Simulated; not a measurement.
# BeO, PBE: a self-consistent calculation at fixed positions

Program: an electronic-structure code (development build), plane waves with its own PAW datasets. The cell matches entry 1011325 of the Crystallography Open Database, at 0.979 times its volume per atom.

## Input

Lengths are in Å, energies in eV and positions fractional. Keys for the starting density, mixing and convergence are left out.

```yaml
crystal:
  lattice:
    - [0.0, 1.884282, 1.884282]
    - [1.884282, 0.0, 1.884282]
    - [1.884282, 1.884282, 0.0]
  atoms:
    - { symbol: Be, position: [0.0, 0.0, 0.0] }
    - { symbol: O, position: [0.5, 0.5, 0.5] }
kpoints:
  mp_grid: { grid: [8, 8, 8], shift: [0.0, 0.0, 0.0] }
magnetization:
  spin_polarized: false
scf:
  occupations: { method: fermi_dirac }
  lower_state_search: "off"
hamiltonian:
  pseudopotentials: { kind: paw }
  xc: pbe
basis:
  ecutwfc: 420
```

## Result

- Free energy: -662.1507 eV per cell, -331.0753 eV per atom (its zero depends on the PAW datasets)
- Energy extrapolated to zero smearing: -662.1507 eV per cell
- Valence electrons: 8
- k-points at the start of the run: 29
- Spin: not polarised

Electrons near each atom are the smooth valence density's integral over a sphere (radii in Å: Be 1.31, O 0.95). The spheres may overlap, only waves up to 11 Å⁻¹ are summed, and the values aren't ionic charges.

| Atom | Electrons |
|---|---|
| Be 1 | 2.87 |
| O 2 | 5.82 |

Long-wave Fourier components of the smooth valence density, as the integral over the cell of the density times exp(-iG·r), in electrons:

| h k l | d, Å | Re | Im |
|---|---|---|---|
| 0 0 1 | 2.176 | -3.29 | 0.00 |
| 0 1 0 | 2.176 | -3.29 | 0.00 |
| 1 0 0 | 2.176 | -3.29 | 0.00 |
| 1 1 1 | 2.176 | -3.29 | 0.00 |
| 0 1 1 | 1.884 | 2.80 | 0.00 |
| 1 0 1 | 1.884 | 2.80 | 0.00 |
| 1 1 0 | 1.884 | 2.80 | 0.00 |
| 0 1 -1 | 1.332 | 1.27 | 0.00 |
| 1 0 -1 | 1.332 | 1.27 | 0.00 |
| 1 1 2 | 1.332 | 1.27 | 0.00 |
| 1 2 1 | 1.332 | 1.27 | 0.00 |
| 1 -1 0 | 1.332 | 1.27 | 0.00 |
| 2 1 1 | 1.332 | 1.27 | 0.00 |
| 0 1 2 | 1.136 | -0.83 | 0.00 |

This state isn't known to be the ground state.
